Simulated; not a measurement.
# O4Bi2Li3, PBE: a self-consistent calculation at fixed positions

Program: an electronic-structure code (development build), plane waves with its own PAW datasets. The system is an isolated atom, molecule or cluster in a periodic box.

## Input

Lengths are in Å, energies in eV and positions fractional. Keys for the starting density, mixing and convergence are left out.

```yaml
crystal:
  lattice:
    - [18.678297, 0.0, 0.0]
    - [0.0, 18.678297, 0.0]
    - [0.0, 0.0, 18.678297]
  atoms:
    - { symbol: O, position: [0.5, 0.5, 0.5] }
    - { symbol: Bi, position: [0.498776567, 0.500027163, 0.630292806] }
    - { symbol: O, position: [0.384244395, 0.508148928, 0.630292806] }
    - { symbol: Li, position: [0.347541398, 0.573068719, 0.565146403] }
    - { symbol: O, position: [0.384244395, 0.63798851, 0.5] }
    - { symbol: Li, position: [0.347541398, 0.573068719, 0.434853597] }
    - { symbol: O, position: [0.384244395, 0.508148928, 0.369707194] }
    - { symbol: Bi, position: [0.498776567, 0.500027163, 0.369707194] }
    - { symbol: Li, position: [0.347541398, 0.573068719, 0.304560791] }
kpoints:
  mp_grid: { grid: [1, 1, 1], shift: [0.0, 0.0, 0.0] }
magnetization:
  spin_polarized: false
scf:
  occupations: { method: fermi_dirac, width: 0.0177 }
  lower_state_search: "off"
hamiltonian:
  pseudopotentials: { kind: paw }
  xc: pbe
basis:
  ecutwfc: 420
```

## Result

- Free energy: -27669.5120 eV per cell, -3074.3902 eV per atom (its zero depends on the PAW datasets)
- Energy extrapolated to zero smearing: -27669.4928 eV per cell
- Valence electrons: 63
- k-points at the start of the run: 1
- Spin: not polarised

Electrons near each atom are the smooth valence density's integral over a sphere (radii in Å: O 0.95, Bi 1.40, Li 1.40). The spheres may overlap, only waves up to 11 Å⁻¹ are summed, and the values aren't ionic charges.

| Atom | Electrons |
|---|---|
| O 1 | 5.37 |
| Bi 2 | 12.62 |
| O 3 | 5.48 |
| Li 4 | 3.39 |
| O 5 | 5.43 |
| Li 6 | 3.47 |
| O 7 | 5.59 |
| Bi 8 | 12.65 |
| Li 9 | 2.76 |

Long-wave Fourier components of the smooth valence density, as its integral over the cell times exp(-iG·r), in electrons:

| h k l | d, Å | Re | Im |
|---|---|---|---|
| 0 0 1 | 18.678 | -47.0 | -2.43 |
| 0 1 0 | 18.678 | -58.9 | 9.06 |
| 1 0 0 | 18.678 | -54.0 | -19.4 |
| 0 1 1 | 13.208 | 44.3 | -5.76 |
| 0 1 -1 | 13.208 | 42.3 | -10.1 |
| 1 0 1 | 13.208 | 38.3 | 16.3 |
| 1 0 -1 | 13.208 | 41.9 | 13.3 |
| 1 1 0 | 13.208 | 57.3 | 10.8 |
| 1 -1 0 | 13.208 | 44.5 | 23.1 |
| 1 1 1 | 10.784 | -41.9 | -9.24 |
| 1 1 -1 | 10.784 | -44.0 | -5.08 |
| 1 -1 1 | 10.784 | -29.7 | -18.6 |
| 1 -1 -1 | 10.784 | -34.1 | -17.5 |
| 0 0 2 | 9.339 | 11.6 | 1.79 |

This state isn't known to be the ground state.
